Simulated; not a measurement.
# Cl12Ti4, PBE: a self-consistent calculation at fixed positions

Program: an electronic-structure code (development build), plane waves with its own PAW datasets. The cell is a known structure type with other elements put in, at an estimated volume. It was generated, and needn't be a real material.

## Input

Lengths are in Å, energies in eV and positions fractional. Keys for the starting density, mixing and convergence are left out.

```yaml
crystal:
  lattice:
    - [4.952462, 5.190503, -5.922621]
    - [2.999476, -5.190503, 0.0]
    - [1.04649, 5.190503, 5.922621]
  atoms:
    - { symbol: Cl, position: [0.325845, 0.06951, 0.101045] }
    - { symbol: Cl, position: [0.825845, 0.06951, 0.601045] }
    - { symbol: Cl, position: [0.352845, 0.57311, 0.577645] }
    - { symbol: Cl, position: [0.852845, 0.57311, 0.077645] }
    - { symbol: Cl, position: [0.174155, 0.93049, 0.398955] }
    - { symbol: Cl, position: [0.674155, 0.93049, 0.898955] }
    - { symbol: Cl, position: [0.147155, 0.42689, 0.922355] }
    - { symbol: Cl, position: [0.647155, 0.42689, 0.422355] }
    - { symbol: Cl, position: [0.4942, 0.2147, 0.7205] }
    - { symbol: Cl, position: [0.9942, 0.2147, 0.2205] }
    - { symbol: Cl, position: [0.0058, 0.7853, 0.7795] }
    - { symbol: Cl, position: [0.5058, 0.7853, 0.2795] }
    - { symbol: Ti, position: [0.0831, 0.8338, 0.0831], spin: 1.0 }
    - { symbol: Ti, position: [0.5831, 0.8338, 0.5831], spin: 1.0 }
    - { symbol: Ti, position: [0.4169, 0.1662, 0.4169], spin: 1.0 }
    - { symbol: Ti, position: [0.9169, 0.1662, 0.9169], spin: 1.0 }
kpoints:
  mp_grid: { grid: [2, 4, 3], shift: [0.5, 0.5, 0.5] }
magnetization:
  spin_polarized: true
scf:
  occupations: { method: fermi_dirac }
hamiltonian:
  pseudopotentials: { kind: paw }
  xc: pbe
basis:
  ecutwfc: 420
```

## Result

- Free energy: -22977.6470 eV per cell, -1436.1029 eV per atom (its zero depends on the PAW datasets)
- Energy extrapolated to zero smearing: -22977.4646 eV per cell
- Valence electrons: 132
- k-points at the start of the run: 12
- Spin: collinear
- Total spin moment of the cell: about 4.0 μB

Electrons near each atom are the smooth valence density's integral over a sphere (radii in Å: Cl 1.28, Ti 1.40). The spheres may overlap, only waves up to 11 Å⁻¹ are summed, and the values aren't ionic charges. The spin moments are the program's own, from other spheres that don't overlap.

| Atom | Electrons | Spin moment, μB |
|---|---|---|
| Cl 1 | 6.30 | 0.00 |
| Cl 2 | 6.30 | 0.00 |
| Cl 3 | 6.30 | 0.00 |
| Cl 4 | 6.30 | 0.00 |
| Cl 5 | 6.30 | 0.00 |
| Cl 6 | 6.30 | 0.00 |
| Cl 7 | 6.30 | 0.00 |
| Cl 8 | 6.30 | 0.00 |
| Cl 9 | 6.31 | 0.00 |
| Cl 10 | 6.31 | 0.00 |
| Cl 11 | 6.31 | 0.00 |
| Cl 12 | 6.31 | 0.00 |
| Ti 13 | 11.22 | 0.74 |
| Ti 14 | 11.22 | 0.74 |
| Ti 15 | 11.22 | 0.74 |
| Ti 16 | 11.22 | 0.74 |

Long-wave Fourier components of the smooth valence density, as its integral over the cell times exp(-iG·r), in electrons:

| h k l | d, Å | Re | Im |
|---|---|---|---|
| 1 0 -1 | 5.923 | 51.6 | 0.00 |
| 1 -1 1 | 5.191 | -24.8 | 0.00 |
| 0 1 0 | 4.995 | 24.3 | 0.00 |
| 1 0 1 | 4.995 | 24.3 | 0.00 |
| 2 0 0 | 4.471 | 21.3 | 0.00 |
| 1 1 -1 | 4.471 | 21.3 | 0.00 |
| 2 -1 0 | 3.904 | -17.9 | 0.00 |
| 0 1 -2 | 3.904 | -17.9 | 0.00 |
| 1 -1 -1 | 3.387 | 14.6 | 0.00 |
| 0 0 2 | 3.387 | 14.6 | 0.00 |
| 2 0 -2 | 2.961 | -10.3 | 0.00 |
| 1 -2 1 | 2.958 | -25.9 | 0.00 |
| 2 -1 2 | 2.958 | -25.9 | 0.00 |
| 2 1 0 | 2.954 | 27.6 | 0.00 |

This state isn't known to be the ground state.
